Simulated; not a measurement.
# P4F6, PBE: a self-consistent calculation at fixed positions

Program: an electronic-structure code (development build), plane waves with its own PAW datasets. The cell is a known structure type with other elements put in, then strained and with its atoms displaced. It was generated, and needn't be a real material.

## Input

Lengths are in Å, energies in eV and positions fractional. Keys for the starting density, mixing and convergence are left out.

```yaml
crystal:
  lattice:
    - [0.051519, 3.034988, 0.038472]
    - [5.443122, -1.42516, 0.022952]
    - [0.605278, -0.084454, -7.632247]
  atoms:
    - { symbol: P, position: [0.241086, 0.45681, 0.837876] }
    - { symbol: P, position: [0.763311, 0.568701, 0.139958] }
    - { symbol: P, position: [0.499137, 0.20443, 0.576718] }
    - { symbol: P, position: [0.365808, 0.774265, 0.429912] }
    - { symbol: F, position: [0.019365, 0.060723, 0.712471] }
    - { symbol: F, position: [0.06309, 0.913767, 0.306357] }
    - { symbol: F, position: [0.790041, 0.567033, 0.651739] }
    - { symbol: F, position: [0.119993, 0.431159, 0.344763] }
    - { symbol: F, position: [0.343475, 0.768476, 0.957593] }
    - { symbol: F, position: [0.636259, 0.23298, 0.029721] }
kpoints:
  mp_grid: { grid: [6, 4, 3], shift: [0.0, 0.5, 0.0] }
magnetization:
  spin_polarized: false
scf:
  occupations: { method: methfessel_paxton, width: 0.1082 }
  lower_state_search: "off"
hamiltonian:
  pseudopotentials: { kind: paw }
  xc: pbe
basis:
  ecutwfc: 420
```

## Result

- Free energy: -7859.5650 eV per cell, -785.9565 eV per atom (its zero depends on the PAW datasets)
- Energy extrapolated to zero smearing: -7859.5658 eV per cell
- Valence electrons: 62
- k-points at the start of the run: 36
- Spin: not polarised

Electrons near each atom are the smooth valence density's integral over a sphere (radii in Å: P 1.39, F 0.96). The spheres may overlap, only waves up to 11 Å⁻¹ are summed, and the values aren't ionic charges.

| Atom | Electrons |
|---|---|
| P 1 | 4.15 |
| P 2 | 4.09 |
| P 3 | 4.56 |
| P 4 | 5.40 |
| F 5 | 6.70 |
| F 6 | 6.81 |
| F 7 | 6.68 |
| F 8 | 6.66 |
| F 9 | 6.64 |
| F 10 | 6.61 |

Long-wave Fourier components of the smooth valence density, as its integral over the cell times exp(-iG·r), in electrons:

| h k l | d, Å | Re | Im |
|---|---|---|---|
| 0 0 1 | 7.635 | -1.00 | 1.17 |
| 0 1 0 | 5.452 | -3.70 | 1.41 |
| 0 1 1 | 4.596 | 2.71 | 0.13 |
| 0 1 -1 | 4.293 | -1.76 | -1.12 |
| 0 0 2 | 3.817 | -1.64 | 1.54 |
| 0 1 2 | 3.239 | -6.84 | 0.43 |
| 0 1 -2 | 3.026 | 2.69 | -1.22 |
| 1 0 0 | 2.949 | 6.34 | -2.74 |
| 1 -1 0 | 2.896 | -2.77 | -4.31 |
| 1 0 -1 | 2.756 | -4.73 | 2.47 |
| 1 0 1 | 2.747 | -14.2 | -1.19 |
| 1 -1 -1 | 2.747 | -9.27 | -2.94 |
| 0 2 0 | 2.726 | 2.39 | 0.56 |
| 1 -1 1 | 2.670 | -7.51 | 4.93 |

This state isn't known to be the ground state.
